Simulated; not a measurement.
# O3ISe, r2SCAN: a self-consistent calculation at fixed positions

Program: an electronic-structure code (development build), plane waves with its own PAW datasets. The cell is a known structure type with other elements put in, at an estimated volume. It was generated, and needn't be a real material.

## Input

Lengths are in Å, energies in eV and positions fractional. Keys for the starting density, mixing and convergence are left out.

```yaml
crystal:
  lattice:
    - [4.486607, 0.0, 0.0]
    - [0.0, 4.486607, 0.0]
    - [0.0, 0.0, 4.486607]
  atoms:
    - { symbol: O, position: [0.515, 0.399, 0.016] }
    - { symbol: O, position: [0.016, 0.515, 0.399] }
    - { symbol: O, position: [0.399, 0.016, 0.515] }
    - { symbol: I, position: [0.0, 0.0, 0.0] }
    - { symbol: Se, position: [0.536, 0.536, 0.536] }
kpoints:
  mp_grid: { grid: [4, 4, 4], shift: [0.5, 0.5, 0.5] }
magnetization:
  spin_polarized: false
scf:
  occupations: { method: fermi_dirac, width: 0.0149 }
  lower_state_search: "off"
hamiltonian:
  pseudopotentials: { kind: paw }
  xc: r2scan
basis:
  ecutwfc: 500
```

## Result

- Free energy: -14699.3085 eV per cell, -2939.8617 eV per atom (its zero depends on the PAW datasets)
- Energy extrapolated to zero smearing: -14699.3066 eV per cell
- Valence electrons: 51
- k-points at the start of the run: 12
- Spin: not polarised

Electrons near each atom are the smooth valence density's integral over a sphere (radii in Å: O 0.95, I 1.40, Se 1.40). The spheres may overlap, only waves up to 11 Å⁻¹ are summed, and the values aren't ionic charges.

| Atom | Electrons |
|---|---|
| O 1 | 5.33 |
| O 2 | 5.33 |
| O 3 | 5.33 |
| I 4 | 14.67 |
| Se 5 | 14.35 |

Long-wave Fourier components of the smooth valence density, as its integral over the cell times exp(-iG·r), in electrons:

| h k l | d, Å | Re | Im |
|---|---|---|---|
| 0 0 1 | 4.487 | -3.80 | -0.27 |
| 0 1 0 | 4.487 | -3.80 | -0.27 |
| 1 0 0 | 4.487 | -3.80 | -0.27 |
| 0 1 1 | 3.172 | 15.7 | -3.89 |
| 0 1 -1 | 3.172 | 16.8 | -6.05 |
| 1 0 1 | 3.172 | 15.7 | -3.89 |
| 1 0 -1 | 3.172 | 16.8 | 6.05 |
| 1 1 0 | 3.172 | 15.7 | -3.89 |
| 1 -1 0 | 3.172 | 16.8 | -6.05 |
| 1 1 1 | 2.590 | 11.7 | 11.0 |
| 1 1 -1 | 2.590 | 8.29 | 3.93 |
| 1 -1 1 | 2.590 | 8.29 | 3.93 |
| 1 -1 -1 | 2.590 | 8.29 | -3.93 |
| 0 0 2 | 2.243 | 22.9 | -1.87 |

This state isn't known to be the ground state.
